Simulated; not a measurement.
# Cl6Cs2LiEu, PBE: a self-consistent calculation at fixed positions

Program: an electronic-structure code (development build), plane waves with its own PAW datasets. The cell is a known structure type with other elements put in, at an estimated volume. It was generated, and needn't be a real material.

## Input

Lengths are in Å, energies in eV and positions fractional. Keys for the starting density, mixing and convergence are left out.

```yaml
crystal:
  lattice:
    - [0.0, 5.33159162, 5.33159162]
    - [5.33159162, 0.0, 5.33159162]
    - [5.33159162, 5.33159162, 0.0]
  atoms:
    - { symbol: Cl, position: [0.75, 0.25, 0.25] }
    - { symbol: Cl, position: [0.25, 0.75, 0.25] }
    - { symbol: Cl, position: [0.25, 0.75, 0.75] }
    - { symbol: Cl, position: [0.75, 0.25, 0.75] }
    - { symbol: Cl, position: [0.25, 0.25, 0.75] }
    - { symbol: Cl, position: [0.75, 0.75, 0.25] }
    - { symbol: Cs, position: [0.25, 0.25, 0.25] }
    - { symbol: Cs, position: [0.75, 0.75, 0.75] }
    - { symbol: Li, position: [0.5, 0.5, 0.5] }
    - { symbol: Eu, position: [0.0, 0.0, 0.0] }
kpoints:
  mp_grid: { grid: [3, 3, 3], shift: [0.0, 0.0, 0.0] }
magnetization:
  spin_polarized: true
scf:
  occupations: { method: fermi_dirac }
hamiltonian:
  pseudopotentials: { kind: paw }
  xc: pbe
basis:
  ecutwfc: 420
```

## Result

- Free energy: -26809.7413 eV per cell, -2680.9741 eV per atom (its zero depends on the PAW datasets)
- Energy extrapolated to zero smearing: -26809.6338 eV per cell
- Valence electrons: 80
- k-points at the start of the run: 4
- Spin: collinear
- Total spin moment of the cell: about 6.0 μB

Electrons near each atom are the smooth valence density's integral over a sphere (radii in Å: Cl 1.28, Cs 1.40, Li 1.40, Eu 1.40). The spheres may overlap, only waves up to 11 Å⁻¹ are summed, and the values aren't ionic charges. The spin moments are the program's own, from other spheres that don't overlap.

| Atom | Electrons | Spin moment, μB |
|---|---|---|
| Cl 1 | 6.23 | -0.04 |
| Cl 2 | 6.23 | -0.04 |
| Cl 3 | 6.23 | -0.04 |
| Cl 4 | 6.23 | -0.04 |
| Cl 5 | 6.23 | -0.04 |
| Cl 6 | 6.23 | -0.04 |
| Cs 7 | 6.68 | 0.00 |
| Cs 8 | 6.68 | 0.00 |
| Li 9 | 2.45 | 0.00 |
| Eu 10 | 14.72 | 6.15 |

Long-wave Fourier components of the smooth valence density, as its integral over the cell times exp(-iG·r), in electrons:

| h k l | d, Å | Re | Im |
|---|---|---|---|
| 0 0 1 | 6.156 | 11.8 | 0.00 |
| 0 1 0 | 6.156 | 11.8 | 0.00 |
| 1 0 0 | 6.156 | 11.8 | 0.00 |
| 1 1 1 | 6.156 | 11.8 | 0.00 |
| 0 1 1 | 5.332 | 15.2 | 0.00 |
| 1 0 1 | 5.332 | 15.2 | 0.00 |
| 1 1 0 | 5.332 | 15.2 | 0.00 |
| 0 1 -1 | 3.770 | 12.8 | 0.00 |
| 1 0 -1 | 3.770 | 12.8 | 0.00 |
| 1 1 2 | 3.770 | 12.8 | 0.00 |
| 1 -1 0 | 3.770 | 12.8 | 0.00 |
| 1 2 1 | 3.770 | 12.8 | 0.00 |
| 2 1 1 | 3.770 | 12.8 | 0.00 |
| 1 1 -1 | 3.215 | 8.30 | 0.00 |

This state isn't known to be the ground state.
